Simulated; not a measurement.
# SmP, revPBE: a self-consistent calculation at fixed positions

Program: an electronic-structure code (development build), plane waves with its own PAW datasets. The cell is a known structure type with other elements put in, at an estimated volume. It was generated, and needn't be a real material.

## Input

Lengths are in Å, energies in eV and positions fractional. Keys for the starting density, mixing and convergence are left out.

```yaml
crystal:
  lattice:
    - [0.0, 2.850924, 2.850924]
    - [2.850924, 0.0, 2.850924]
    - [2.850924, 2.850924, 0.0]
  atoms:
    - { symbol: Sm, position: [0.0, 0.0, 0.0] }
    - { symbol: P, position: [0.5, 0.5, 0.5] }
kpoints:
  mp_grid: { grid: [6, 6, 6], shift: [0.0, 0.0, 0.0] }
magnetization:
  spin_polarized: false
scf:
  occupations: { method: fermi_dirac }
  lower_state_search: "off"
hamiltonian:
  pseudopotentials: { kind: paw }
  xc: revpbe
basis:
  ecutwfc: 420
```

## Result

- Free energy: -9008.4541 eV per cell, -4504.2271 eV per atom (its zero depends on the PAW datasets)
- Energy extrapolated to zero smearing: -9008.0667 eV per cell
- Valence electrons: 21
- k-points at the start of the run: 16
- Spin: not polarised

Electrons near each atom are the smooth valence density's integral over a sphere (radii in Å: Sm 1.40, P 1.39). The spheres may overlap, only waves up to 11 Å⁻¹ are summed, and the values aren't ionic charges.

| Atom | Electrons |
|---|---|
| Sm 1 | 13.71 |
| P 2 | 4.60 |

Long-wave Fourier components of the smooth valence density, as its integral over the cell times exp(-iG·r), in electrons:

| h k l | d, Å | Re | Im |
|---|---|---|---|
| 0 0 1 | 3.292 | 7.18 | 0.00 |
| 0 1 0 | 3.292 | 7.18 | 0.00 |
| 1 0 0 | 3.292 | 7.18 | 0.00 |
| 1 1 1 | 3.292 | 7.18 | 0.00 |
| 0 1 1 | 2.851 | 9.80 | 0.00 |
| 1 0 1 | 2.851 | 9.80 | 0.00 |
| 1 1 0 | 2.851 | 9.80 | 0.00 |
| 0 1 -1 | 2.016 | 5.44 | 0.00 |
| 1 0 -1 | 2.016 | 5.44 | 0.00 |
| 1 1 2 | 2.016 | 5.44 | 0.00 |
| 1 2 1 | 2.016 | 5.44 | 0.00 |
| 1 -1 0 | 2.016 | 5.44 | 0.00 |
| 2 1 1 | 2.016 | 5.44 | 0.00 |
| 0 1 2 | 1.719 | 3.81 | 0.00 |

This state isn't known to be the ground state.
